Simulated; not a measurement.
# GdSi2, a composed functional: a self-consistent calculation at fixed positions

Program: an electronic-structure code (development build), plane waves with its own PAW datasets. The cell is a known structure type with other elements put in, at an estimated volume. It was generated, and needn't be a real material.

## Input

Lengths are in Å, energies in eV and positions fractional. Keys for the starting density, mixing and convergence are left out.

```yaml
crystal:
  lattice:
    - [3.839231, 0.0, 0.0]
    - [-1.919616, 3.324877, 0.0]
    - [0.0, 0.0, 4.066734]
  atoms:
    - { symbol: Gd, position: [0.0, 0.0, 0.0] }
    - { symbol: Si, position: [0.3333, 0.6667, 0.5] }
    - { symbol: Si, position: [0.6666, 0.3333, 0.5] }
kpoints:
  mp_grid: { grid: [5, 5, 5], shift: [0.0, 0.0, 0.0] }
magnetization:
  spin_polarized: false
scf:
  occupations: { method: fermi_dirac }
  lower_state_search: "off"
hamiltonian:
  pseudopotentials: { kind: paw }
  xc:
    exchange: { pbe: { weight: 1.0, kappa: 1.112, mu: 0.1109 } }
    correlation: { pbe: { weight: 1.0, beta: 0.0597 } }
basis:
  ecutwfc: 420
```

## Result

- Free energy: -10436.8522 eV per cell, -3478.9507 eV per atom (its zero depends on the PAW datasets)
- Energy extrapolated to zero smearing: -10436.4803 eV per cell
- Valence electrons: 26
- k-points at the start of the run: 27
- Spin: not polarised

Electrons near each atom are the smooth valence density's integral over a sphere (radii in Å: Gd 1.40, Si 1.40). The spheres may overlap, only waves up to 11 Å⁻¹ are summed, and the values aren't ionic charges.

| Atom | Electrons |
|---|---|
| Gd 1 | 16.02 |
| Si 2 | 3.92 |
| Si 3 | 3.92 |

Long-wave Fourier components of the smooth valence density, as its integral over the cell times exp(-iG·r), in electrons:

| h k l | d, Å | Re | Im |
|---|---|---|---|
| 0 0 1 | 4.067 | 9.06 | 0.00 |
| 0 1 0 | 3.325 | 10.0 | 0.00 |
| 1 0 0 | 3.325 | 10.0 | 0.00 |
| 1 -1 0 | 3.325 | 10.0 | 0.00 |
| 0 1 1 | 2.574 | 9.66 | 0.00 |
| 0 1 -1 | 2.574 | 9.66 | 0.00 |
| 1 0 1 | 2.574 | 9.66 | 0.00 |
| 1 0 -1 | 2.574 | 9.66 | 0.00 |
| 1 -1 1 | 2.574 | 9.66 | 0.00 |
| 1 -1 -1 | 2.574 | 9.66 | 0.00 |
| 0 0 2 | 2.033 | 6.84 | 0.00 |
| 1 1 0 | 1.920 | 6.03 | 0.00 |
| 1 -2 0 | 1.920 | 6.03 | 0.00 |
| 2 -1 0 | 1.920 | 6.03 | 0.00 |

This state isn't known to be the ground state.
